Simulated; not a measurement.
# Cu6As8, r2SCAN: a self-consistent calculation at fixed positions

Program: an electronic-structure code (development build), plane waves with its own PAW datasets. The cell is a crystal's, with a point defect. It was generated, and needn't be a real material.

## Input

Lengths are in Å, energies in eV and positions fractional. Keys for the starting density, mixing and convergence are left out.

```yaml
crystal:
  lattice:
    - [-1.598052, 6.827795, 6.771772]
    - [3.51974, 0.043904, 0.040317]
    - [1.764862, 6.990567, -6.887878]
  atoms:
    - { symbol: Cu, position: [0.680552, 0.660721, 0.340178] }
    - { symbol: Cu, position: [0.309959, 0.339587, 0.687324] }
    - { symbol: As, position: [0.786683, 0.263415, 0.200065] }
    - { symbol: As, position: [0.188544, 0.675139, 0.806057] }
    - { symbol: Cu, position: [0.100287, 0.937619, 0.128496] }
    - { symbol: As, position: [0.890971, 0.028105, 0.894983] }
    - { symbol: As, position: [0.386134, 0.181877, 0.09048] }
    - { symbol: As, position: [0.906138, 0.17767, 0.602683] }
    - { symbol: As, position: [0.622006, 0.885012, 0.921922] }
    - { symbol: As, position: [0.08931, 0.790931, 0.389807] }
    - { symbol: Cu, position: [0.437822, 0.611575, 0.247939] }
    - { symbol: Cu, position: [0.749462, 0.605109, 0.554406] }
    - { symbol: Cu, position: [0.558982, 0.419595, 0.757947] }
    - { symbol: As, position: [0.259125, 0.4227, 0.42191] }
kpoints:
  mp_grid: { grid: [2, 5, 2], shift: [0.5, 0.0, 0.5] }
magnetization:
  spin_polarized: false
scf:
  occupations: { method: fermi_dirac }
  lower_state_search: "off"
hamiltonian:
  pseudopotentials: { kind: paw }
  xc: r2scan
basis:
  ecutwfc: 500
```

## Result

- Free energy: -78693.5797 eV per cell, -5620.9700 eV per atom (its zero depends on the PAW datasets)
- Energy extrapolated to zero smearing: -78693.4138 eV per cell
- Valence electrons: 234
- k-points at the start of the run: 10
- Spin: not polarised

Electrons near each atom are the smooth valence density's integral over a sphere (radii in Å: Cu 1.40, As 1.40). The spheres may overlap, only waves up to 11 Å⁻¹ are summed, and the values aren't ionic charges.

| Atom | Electrons |
|---|---|
| Cu 1 | 18.52 |
| Cu 2 | 18.45 |
| As 3 | 13.71 |
| As 4 | 13.77 |
| Cu 5 | 18.02 |
| As 6 | 13.62 |
| As 7 | 13.79 |
| As 8 | 13.84 |
| As 9 | 13.82 |
| As 10 | 14.05 |
| Cu 11 | 18.54 |
| Cu 12 | 18.59 |
| Cu 13 | 18.33 |
| As 14 | 14.17 |

Long-wave Fourier components of the smooth valence density, as the integral over the cell of the density times exp(-iG·r), in electrons:

| h k l | d, Å | Re | Im |
|---|---|---|---|
| 0 0 1 | 9.812 | -10.1 | -5.34 |
| 1 0 0 | 9.642 | -12.1 | 3.10 |
| 1 0 1 | 6.907 | -11.6 | -8.48 |
| 1 0 -1 | 6.848 | -4.51 | -6.12 |
| 0 0 2 | 4.906 | -32.2 | -0.30 |
| 2 0 0 | 4.821 | -28.3 | -6.32 |
| 1 0 2 | 4.388 | 20.4 | 9.07 |
| 1 0 -2 | 4.357 | 38.5 | 19.4 |
| 2 0 1 | 4.342 | 25.7 | -5.84 |
| 2 0 -1 | 4.312 | 35.1 | -0.13 |
| 2 0 2 | 3.453 | 28.3 | 0.65 |
| 0 1 1 | 3.430 | 72.5 | -13.3 |
| 0 1 0 | 3.427 | -24.1 | 7.70 |
| 2 0 -2 | 3.424 | -50.0 | 4.04 |

This state isn't known to be the ground state.
